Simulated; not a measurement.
# Sb2HoCu2, PBE +U: a self-consistent calculation at fixed positions

Program: an electronic-structure code (development build), plane waves with its own PAW datasets. The cell is a known structure type with other elements put in, at an estimated volume. It was generated, and needn't be a real material.

## Input

Lengths are in Å, energies in eV and positions fractional. Keys for the starting density, mixing and convergence are left out.

```yaml
crystal:
  lattice:
    - [4.6630928, 0.0, 0.0]
    - [-2.33154691, 4.03835861, 0.0]
    - [0.0, 0.0, 7.56123069]
  atoms:
    - { symbol: Sb, position: [0.6667, 0.3333, 0.24529] }
    - { symbol: Sb, position: [0.3333, 0.6667, 0.75471] }
    - { symbol: Ho, position: [0.0, 0.0, 0.0], spin: 4.0 }
    - { symbol: Cu, position: [0.6667, 0.3333, 0.6317], spin: 1.0 }
    - { symbol: Cu, position: [0.3333, 0.6667, 0.3683], spin: 1.0 }
kpoints:
  mp_grid: { grid: [5, 5, 3], shift: [0.0, 0.0, 0.0] }
magnetization:
  spin_polarized: true
scf:
  occupations: { method: gaussian, width: 0.013 }
hamiltonian:
  pseudopotentials: { kind: paw }
  xc: pbe
  hubbard:
    projectors: all-electron-ortho-atomic
    sites:
      - { species: Cu, l: d, u_eff: 2.07 }
      - { species: Ho, l: f, u_eff: 7.18 }
basis:
  ecutwfc: 420
```

## Result

- Free energy: -37538.2180 eV per cell, -7507.6436 eV per atom (its zero depends on the PAW datasets)
- Energy extrapolated to zero smearing: -37538.2179 eV per cell
- Valence electrons: 89
- k-points at the start of the run: 38 (the crystal's symmetry wasn't imposed)
- Spin: collinear
- Total spin moment of the cell: about 4.0 μB

Electrons near each atom are the smooth valence density's integral over a sphere (radii in Å: Sb 1.40, Ho 1.40, Cu 1.40). The spheres may overlap, only waves up to 11 Å⁻¹ are summed, and the values aren't ionic charges. The spin moments are the program's own, from other spheres that don't overlap.

| Atom | Electrons | Spin moment, μB |
|---|---|---|
| Sb 1 | 13.06 | -0.01 |
| Sb 2 | 13.06 | -0.01 |
| Ho 3 | 18.56 | 4.05 |
| Cu 4 | 18.11 | -0.01 |
| Cu 5 | 18.11 | -0.01 |

Long-wave Fourier components of the smooth valence density, as its integral over the cell times exp(-iG·r), in electrons:

| h k l | d, Å | Re | Im |
|---|---|---|---|
| 0 0 1 | 7.561 | -4.63 | 0.00 |
| 0 1 0 | 4.038 | -11.4 | 0.00 |
| 1 -1 0 | 4.038 | -11.4 | 0.00 |
| 1 0 0 | 4.038 | -11.4 | 0.00 |
| 0 0 2 | 3.781 | -8.36 | 0.00 |
| 0 1 1 | 3.562 | 27.3 | 0.00 |
| 0 1 -1 | 3.562 | 22.5 | 0.00 |
| 1 -1 1 | 3.562 | 27.4 | 0.00 |
| 1 -1 -1 | 3.562 | 22.5 | 0.00 |
| 1 0 1 | 3.562 | 22.5 | 0.00 |
| 1 0 -1 | 3.562 | 27.3 | 0.00 |
| 0 1 2 | 2.760 | -3.06 | 0.00 |
| 0 1 -2 | 2.760 | 47.0 | 0.00 |
| 1 -1 2 | 2.760 | -3.04 | 0.00 |

This state isn't known to be the ground state. An open f shell has many self-consistent states, and a run often ends in a higher one.
